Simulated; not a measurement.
# NbRb2, PBE0: a self-consistent calculation at fixed positions

Program: an electronic-structure code (development build), plane waves with its own PAW datasets. The system is an isolated atom, molecule or cluster in a periodic box.

## Input

Lengths are in Å, energies in eV and positions fractional. Keys for the starting density, mixing and convergence are left out.

```yaml
crystal:
  lattice:
    - [11.70391, 0.0, 0.0]
    - [0.0, 11.70391, 0.0]
    - [0.0, 0.0, 11.70391]
  atoms:
    - { symbol: Nb, position: [0.5, 0.5, 0.5] }
    - { symbol: Rb, position: [0.700642411, 0.5, 0.646935256] }
    - { symbol: Rb, position: [0.600321206, 0.673761405, 0.353064744] }
kpoints:
  mp_grid: { grid: [1, 1, 1], shift: [0, 0, 0] }
magnetization:
  spin_polarized: false
scf:
  occupations: { method: gaussian, width: 0.0157 }
hamiltonian:
  pseudopotentials: { kind: paw }
  xc: pbe0
total_charge: 1
basis:
  ecutwfc: 420
```

## Result

- Free energy: -11082.4619 eV per cell, -3694.1540 eV per atom (its zero depends on the PAW datasets)
- Valence electrons: 30
- k-points at the start of the run: 1
- Spin: not polarised

Electrons near each atom are the smooth valence density's integral over a sphere (radii in Å: Nb 1.40, Rb 1.40). The spheres may overlap, only waves up to 11 Å⁻¹ are summed, and the values aren't ionic charges.

| Atom | Electrons |
|---|---|
| Nb 1 | 11.05 |
| Rb 2 | 7.48 |
| Rb 3 | 7.48 |

Long-wave Fourier components of the smooth valence density, as its integral over the cell times exp(-iG·r), in electrons:

| h k l | d, Å | Re | Im |
|---|---|---|---|
| 0 0 1 | 11.704 | -22.3 | 0.00 |
| 0 1 0 | 11.704 | -24.2 | 7.13 |
| 1 0 0 | 11.704 | -21.5 | 12.4 |
| 0 1 1 | 8.276 | 23.9 | -7.36 |
| 0 1 -1 | 8.276 | 13.4 | -1.00 |
| 1 0 1 | 8.276 | 14.9 | -4.29 |
| 1 0 -1 | 8.276 | 19.2 | -10.2 |
| 1 1 0 | 8.276 | 13.2 | -14.9 |
| 1 -1 0 | 8.276 | 21.0 | -3.91 |
| 1 1 1 | 6.757 | -12.2 | 11.3 |
| 1 1 -1 | 6.757 | -11.8 | 6.22 |
| 1 -1 1 | 6.757 | -8.69 | -1.04 |
| 1 -1 -1 | 6.757 | -24.5 | 5.63 |
| 0 0 2 | 5.852 | 7.15 | 0.00 |

A later search on this cell and these settings reached a state 12 meV per atom lower, so the state above isn't the ground state.
